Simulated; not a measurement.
# Os2F6, PBEsol with spin-orbit coupling: a self-consistent calculation at fixed positions

Program: an electronic-structure code (development build), plane waves with its own PAW datasets. The cell is a known structure type with other elements put in, then strained and with its atoms displaced. It was generated, and needn't be a real material.

## Input

Lengths are in Å, energies in eV and positions fractional. Keys for the starting density, mixing and convergence are left out.

```yaml
crystal:
  lattice:
    - [0.147261, -2.691406, 3.849702]
    - [2.23879, -1.656639, -3.836156]
    - [3.221748, 1.55459, 3.960659]
  atoms:
    - { symbol: Os, position: [0.997896, 0.001017, 0.999432], spin: 2, spin_axis: [0.60367, 0.29129, 0.74212] }
    - { symbol: Os, position: [0.501434, 0.49876, 0.501824], spin: 2, spin_axis: [0.60367, 0.29129, 0.74212] }
    - { symbol: F, position: [0.409823, 0.90775, 0.742033] }
    - { symbol: F, position: [0.089611, 0.247749, 0.757298] }
    - { symbol: F, position: [0.755187, 0.602989, 0.746462] }
    - { symbol: F, position: [0.595076, 0.097279, 0.252904] }
    - { symbol: F, position: [0.894836, 0.752213, 0.252079] }
    - { symbol: F, position: [0.248181, 0.401161, 0.257788] }
kpoints:
  mp_grid: { grid: [5, 5, 4], shift: [0.0, 0.0, 0.5] }
magnetization:
  noncollinear: true
  spin_orbit: true
scf:
  occupations: { method: fermi_dirac }
hamiltonian:
  pseudopotentials: { kind: paw_fr }
  xc: pbesol
basis:
  ecutwfc: 420
```

## Result

- Free energy: -27354.4516 eV per cell, -3419.3065 eV per atom (its zero depends on the PAW datasets)
- Energy extrapolated to zero smearing: -27354.3899 eV per cell
- Valence electrons: 74
- k-points at the start of the run: 100
- Spin: spinor wavefunctions, with every site's spin moment under 0.01 μB

Electrons near each atom are the smooth valence density's integral over a sphere (radii in Å: Os 1.40, F 0.96). The spheres may overlap, only waves up to 11 Å⁻¹ are summed, and the values aren't ionic charges.

| Atom | Electrons |
|---|---|
| Os 1 | 15.73 |
| Os 2 | 15.66 |
| F 3 | 6.83 |
| F 4 | 6.83 |
| F 5 | 6.78 |
| F 6 | 6.85 |
| F 7 | 6.83 |
| F 8 | 6.77 |

Long-wave Fourier components of the smooth valence density, as its integral over the cell times exp(-iG·r), in electrons:

| h k l | d, Å | Re | Im |
|---|---|---|---|
| 0 0 1 | 4.568 | -0.67 | 0.18 |
| 0 1 0 | 4.086 | 0.39 | -0.19 |
| 1 0 0 | 3.957 | 0.06 | 0.88 |
| 1 -1 1 | 3.871 | 0.25 | 0.27 |
| 1 0 1 | 3.661 | 23.1 | 0.37 |
| 0 1 -1 | 3.551 | 22.5 | -0.45 |
| 1 -1 0 | 3.440 | 22.1 | 0.37 |
| 0 1 1 | 2.708 | 14.7 | -0.20 |
| 1 -1 2 | 2.628 | 13.2 | 0.43 |
| 1 0 -1 | 2.591 | 14.6 | -0.15 |
| 1 1 0 | 2.477 | -0.33 | 0.03 |
| 1 -2 1 | 2.365 | 0.34 | -0.32 |
| 1 0 2 | 2.349 | 0.41 | 0.54 |
| 2 -1 1 | 2.345 | 0.03 | -0.09 |

This state isn't known to be the ground state.
